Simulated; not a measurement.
# La2O2Te, revPBE0: a self-consistent calculation at fixed positions

Program: an electronic-structure code (development build), plane waves with its own PAW datasets. The cell is a known structure type with other elements put in, then strained and with its atoms displaced. It was generated, and needn't be a real material.

## Input

Lengths are in Å, energies in eV and positions fractional. Keys for the starting density, mixing and convergence are left out.

```yaml
crystal:
  lattice:
    - [0.05627, 4.095757, 0.002831]
    - [4.302607, 0.05627, 0.077288]
    - [2.056939, 2.071527, -6.6287]
  atoms:
    - { symbol: La, position: [0.342792, 0.343817, 0.317497] }
    - { symbol: La, position: [0.670921, 0.654964, 0.678723] }
    - { symbol: O, position: [0.26358, 0.745077, 0.495483] }
    - { symbol: O, position: [0.745016, 0.248935, 0.496735] }
    - { symbol: Te, position: [0.993004, 0.021951, 0.999149] }
kpoints:
  mp_grid: { grid: [3, 3, 2], shift: [0, 0, 0] }
magnetization:
  spin_polarized: false
scf:
  occupations: { method: gaussian, width: 0.0141 }
hamiltonian:
  pseudopotentials: { kind: paw }
  xc: revpbe0
basis:
  ecutwfc: 420
```

## Result

The hybrid ran on the mesh above. Its free energy and density were then corrected to a 5×4×3 mesh, by adding the change that a revPBE run showed between the two meshes.

- Free energy: -20652.4640 eV per cell, -4130.4928 eV per atom (its zero depends on the PAW datasets)
- Valence electrons: 50
- k-points at the start of the run: 10
- Spin: not polarised

Electrons near each atom are the smooth valence density's integral over a sphere (radii in Å: La 1.40, O 0.95, Te 1.40). The spheres may overlap, only waves up to 11 Å⁻¹ are summed, and the values aren't ionic charges.

| Atom | Electrons |
|---|---|
| La 1 | 8.15 |
| La 2 | 8.13 |
| O 3 | 5.73 |
| O 4 | 5.73 |
| Te 5 | 14.18 |

Long-wave Fourier components of the smooth valence density, as the integral over the cell of the density times exp(-iG·r), in electrons:

| h k l | d, Å | Re | Im |
|---|---|---|---|
| 0 0 1 | 6.665 | -4.57 | -0.30 |
| 0 1 0 | 4.136 | 4.95 | -1.70 |
| 0 1 1 | 4.049 | 5.77 | -1.66 |
| 1 0 0 | 3.915 | 5.07 | 0.78 |
| 1 0 1 | 3.913 | 5.72 | 0.78 |
| 0 0 2 | 3.333 | 14.0 | 0.45 |
| 0 1 -1 | 3.147 | 18.4 | -1.48 |
| 0 1 2 | 3.035 | 17.4 | -1.00 |
| 1 0 -1 | 3.012 | 18.1 | -0.10 |
| 1 0 2 | 3.010 | 16.9 | 0.36 |
| 1 1 1 | 3.006 | 8.13 | -1.20 |
| 1 -1 0 | 2.926 | 7.60 | 1.71 |
| 1 1 0 | 2.767 | 14.4 | -0.76 |
| 1 1 2 | 2.714 | 14.2 | -0.31 |

This state isn't known to be the ground state.
